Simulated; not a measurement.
# Te4Nb4N4, a composed functional: a self-consistent calculation at fixed positions

Program: an electronic-structure code (development build), plane waves with its own PAW datasets. The cell is a known structure type with other elements put in, at an estimated volume. It was generated, and needn't be a real material.

## Input

Lengths are in Å, energies in eV and positions fractional. Keys for the starting density, mixing and convergence are left out.

```yaml
crystal:
  lattice:
    - [5.96670717, 0.0, 0.0]
    - [0.0, 6.04957873, 0.0]
    - [-1.03424131, 0.0, 6.1408444]
  atoms:
    - { symbol: Te, position: [0.065, 0.3331, 0.3439] }
    - { symbol: Te, position: [0.935, 0.8331, 0.1561] }
    - { symbol: Te, position: [0.935, 0.6669, 0.6561] }
    - { symbol: Te, position: [0.065, 0.1669, 0.8439] }
    - { symbol: Nb, position: [0.2921, 0.044, 0.215] }
    - { symbol: Nb, position: [0.7079, 0.544, 0.285] }
    - { symbol: Nb, position: [0.7079, 0.956, 0.785] }
    - { symbol: Nb, position: [0.2921, 0.456, 0.715] }
    - { symbol: "N", position: [0.4425, 0.7529, 0.4819] }
    - { symbol: "N", position: [0.5575, 0.2529, 0.0181] }
    - { symbol: "N", position: [0.5575, 0.2471, 0.5181] }
    - { symbol: "N", position: [0.4425, 0.7471, 0.9819] }
kpoints:
  mp_grid: { grid: [3, 3, 3], shift: [0.0, 0.5, 0.5] }
magnetization:
  spin_polarized: false
scf:
  occupations: { method: gaussian, width: 0.1019 }
  lower_state_search: "off"
hamiltonian:
  pseudopotentials: { kind: paw }
  xc: { exchange: rpw86, correlation: vwn5 }
basis:
  ecutwfc: 420
```

## Result

- Free energy: -48487.0555 eV per cell, -4040.5880 eV per atom (its zero depends on the PAW datasets)
- Energy extrapolated to zero smearing: -48487.0408 eV per cell
- Valence electrons: 136
- k-points at the start of the run: 10
- Spin: not polarised

Electrons near each atom are the smooth valence density's integral over a sphere (radii in Å: Te 1.40, Nb 1.40, N 1.02). The spheres may overlap, only waves up to 11 Å⁻¹ are summed, and the values aren't ionic charges.

| Atom | Electrons |
|---|---|
| Te 1 | 14.69 |
| Te 2 | 14.69 |
| Te 3 | 14.69 |
| Te 4 | 14.69 |
| Nb 5 | 11.49 |
| Nb 6 | 11.49 |
| Nb 7 | 11.49 |
| Nb 8 | 11.49 |
| N 9 | 4.57 |
| N 10 | 4.57 |
| N 11 | 4.57 |
| N 12 | 4.57 |

Long-wave Fourier components of the smooth valence density, as its integral over the cell times exp(-iG·r), in electrons:

| h k l | d, Å | Re | Im |
|---|---|---|---|
| 1 0 0 | 5.884 | 21.6 | 0.00 |
| 0 1 1 | 4.310 | 20.8 | 0.00 |
| 0 1 -1 | 4.310 | 20.8 | 0.00 |
| 1 1 0 | 4.218 | -19.9 | 0.00 |
| 1 -1 0 | 4.218 | 19.9 | 0.00 |
| 1 1 -1 | 3.688 | 32.4 | 0.00 |
| 1 -1 -1 | 3.688 | 32.4 | 0.00 |
| 1 1 1 | 3.298 | -11.3 | 0.00 |
| 1 -1 1 | 3.298 | -11.3 | 0.00 |
| 0 0 2 | 3.070 | -26.2 | 0.00 |
| 0 2 0 | 3.025 | -9.95 | 0.00 |
| 2 0 0 | 2.942 | 12.3 | 0.00 |
| 1 0 -2 | 2.929 | -22.9 | 0.00 |
| 0 1 2 | 2.738 | 22.2 | 0.00 |

This state isn't known to be the ground state.
